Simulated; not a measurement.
# SrSn2Ag2, a composed functional: a self-consistent calculation at fixed positions

Program: an electronic-structure code (development build), plane waves with its own PAW datasets. The cell is strained, with displaced atoms. It was generated, and needn't be a real material.

## Input

Lengths are in Å, energies in eV and positions fractional. Keys for the starting density, mixing and convergence are left out.

```yaml
crystal:
  lattice:
    - [-0.01764, 4.674199, -0.010425]
    - [4.729512, -0.01764, -0.025358]
    - [2.387783, 2.341372, -5.892685]
  atoms:
    - { symbol: Sr, position: [0.958066, 0.983977, 0.032497] }
    - { symbol: Sn, position: [0.366975, 0.344906, 0.237894] }
    - { symbol: Sn, position: [0.583302, 0.712193, 0.767408] }
    - { symbol: Ag, position: [0.742624, 0.293202, 0.466835] }
    - { symbol: Ag, position: [0.294798, 0.771811, 0.442759] }
kpoints:
  mp_grid: { grid: [3, 3, 2], shift: [0, 0, 0] }
magnetization:
  spin_polarized: false
scf:
  occupations: { method: fermi_dirac }
hamiltonian:
  pseudopotentials: { kind: paw }
  xc:
    exchange: pbe
    correlation: pbe
    exx: { coeff: 0.47, omega: 0.114 }
basis:
  ecutwfc: 420
```

## Result

The hybrid ran on the mesh above. Its free energy and density were then corrected to a 4×4×3 mesh, by adding the change that a PBE run showed between the two meshes.

- Free energy: -30808.0499 eV per cell, -6161.6100 eV per atom (its zero depends on the PAW datasets)
- Valence electrons: 76
- k-points at the start of the run: 10
- Spin: not polarised

Electrons near each atom are the smooth valence density's integral over a sphere (radii in Å: Sr 1.40, Sn 1.40, Ag 1.40). The spheres may overlap, only waves up to 11 Å⁻¹ are summed, and the values aren't ionic charges.

| Atom | Electrons |
|---|---|
| Sr 1 | 7.98 |
| Sn 2 | 12.43 |
| Sn 3 | 12.22 |
| Ag 4 | 18.16 |
| Ag 5 | 18.18 |

Long-wave Fourier components of the smooth valence density, as its integral over the cell times exp(-iG·r), in electrons:

| h k l | d, Å | Re | Im |
|---|---|---|---|
| 0 0 1 | 5.875 | -22.6 | -11.1 |
| 0 1 1 | 4.404 | -8.78 | 3.59 |
| 0 1 0 | 4.371 | -3.99 | 2.58 |
| 1 0 1 | 4.350 | -5.41 | -1.19 |
| 1 0 0 | 4.336 | -14.9 | -0.27 |
| 1 -1 0 | 3.337 | -6.44 | 3.72 |
| 1 1 1 | 3.312 | -5.56 | 1.20 |
| 0 1 2 | 3.033 | 2.88 | -4.15 |
| 1 0 2 | 3.009 | 14.7 | 0.50 |
| 0 1 -1 | 3.000 | 18.2 | -0.81 |
| 1 0 -1 | 2.995 | 18.5 | 1.23 |
| 0 0 2 | 2.937 | 9.10 | 12.0 |
| 1 -1 -1 | 2.907 | 35.2 | -0.13 |
| 1 1 2 | 2.898 | 35.1 | 5.42 |

This state isn't known to be the ground state.
